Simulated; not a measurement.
# Er2B6Re2, PBE: a self-consistent calculation at fixed positions

Program: an electronic-structure code (development build), plane waves with its own PAW datasets. The cell is a known structure type with other elements put in, at an estimated volume. It was generated, and needn't be a real material.

## Input

Lengths are in Å, energies in eV and positions fractional. Keys for the starting density, mixing and convergence are left out.

```yaml
crystal:
  lattice:
    - [5.19917094, 0.0, 0.0]
    - [-2.59958547, 4.50261721, 0.0]
    - [0.0, 0.0, 5.21144512]
  atoms:
    - { symbol: Er, position: [0.3333, 0.6667, 0.25], spin: 3.0 }
    - { symbol: Er, position: [0.6666, 0.3333, 0.75], spin: 3.0 }
    - { symbol: B, position: [0.774, 0.548, 0.25] }
    - { symbol: B, position: [0.226, 0.774, 0.75] }
    - { symbol: B, position: [0.452, 0.226, 0.25] }
    - { symbol: B, position: [0.226, 0.452, 0.75] }
    - { symbol: B, position: [0.774, 0.226, 0.25] }
    - { symbol: B, position: [0.548, 0.774, 0.75] }
    - { symbol: Re, position: [0.0, 0.0, 0.0], spin: 2.0 }
    - { symbol: Re, position: [0.0, 0.0, 0.5], spin: 2.0 }
kpoints:
  mp_grid: { grid: [4, 4, 4], shift: [0.0, 0.0, 0.0] }
magnetization:
  spin_polarized: true
scf:
  occupations: { method: fermi_dirac, width: 0.0253 }
hamiltonian:
  pseudopotentials: { kind: paw }
  xc: pbe
basis:
  ecutwfc: 420
```

## Result

- Free energy: -46849.1169 eV per cell, -4684.9117 eV per atom (its zero depends on the PAW datasets)
- Energy extrapolated to zero smearing: -46849.1096 eV per cell
- Valence electrons: 92
- k-points at the start of the run: 36 (the crystal's symmetry wasn't imposed)
- Spin: collinear
- Total spin moment of the cell: about 5.2 μB

Electrons near each atom are the smooth valence density's integral over a sphere (radii in Å: Er 1.40, B 1.15, Re 1.40). The spheres may overlap, only waves up to 11 Å⁻¹ are summed, and the values aren't ionic charges. The spin moments are the program's own, from other spheres that don't overlap.

| Atom | Electrons | Spin moment, μB |
|---|---|---|
| Er 1 | 20.05 | 2.72 |
| Er 2 | 20.05 | 2.72 |
| B 3 | 3.18 | -0.01 |
| B 4 | 3.18 | -0.01 |
| B 5 | 3.18 | -0.01 |
| B 6 | 3.18 | -0.01 |
| B 7 | 3.18 | -0.01 |
| B 8 | 3.18 | -0.01 |
| Re 9 | 13.72 | -0.07 |
| Re 10 | 13.72 | -0.07 |

Long-wave Fourier components of the smooth valence density, as its integral over the cell times exp(-iG·r), in electrons:

| h k l | d, Å | Re | Im |
|---|---|---|---|
| 0 1 0 | 4.503 | 1.93 | 0.00 |
| 1 0 0 | 4.503 | 1.92 | -0.01 |
| 1 -1 0 | 4.503 | 1.92 | -0.01 |
| 0 1 1 | 3.407 | 21.4 | -0.01 |
| 0 1 -1 | 3.407 | -21.4 | -0.01 |
| 1 0 1 | 3.407 | -21.4 | 0.00 |
| 1 0 -1 | 3.407 | 21.4 | 0.02 |
| 1 -1 1 | 3.407 | 21.4 | 0.00 |
| 1 -1 -1 | 3.407 | -21.4 | -0.02 |
| 0 0 2 | 2.606 | -19.0 | 0.03 |
| 1 1 0 | 2.600 | 40.0 | 0.01 |
| 1 -2 0 | 2.600 | 40.0 | 0.01 |
| 2 -1 0 | 2.600 | 40.0 | 0.02 |
| 0 1 2 | 2.255 | 23.7 | -0.01 |

This state isn't known to be the ground state. An open f shell has many self-consistent states, and a run often ends in a higher one.
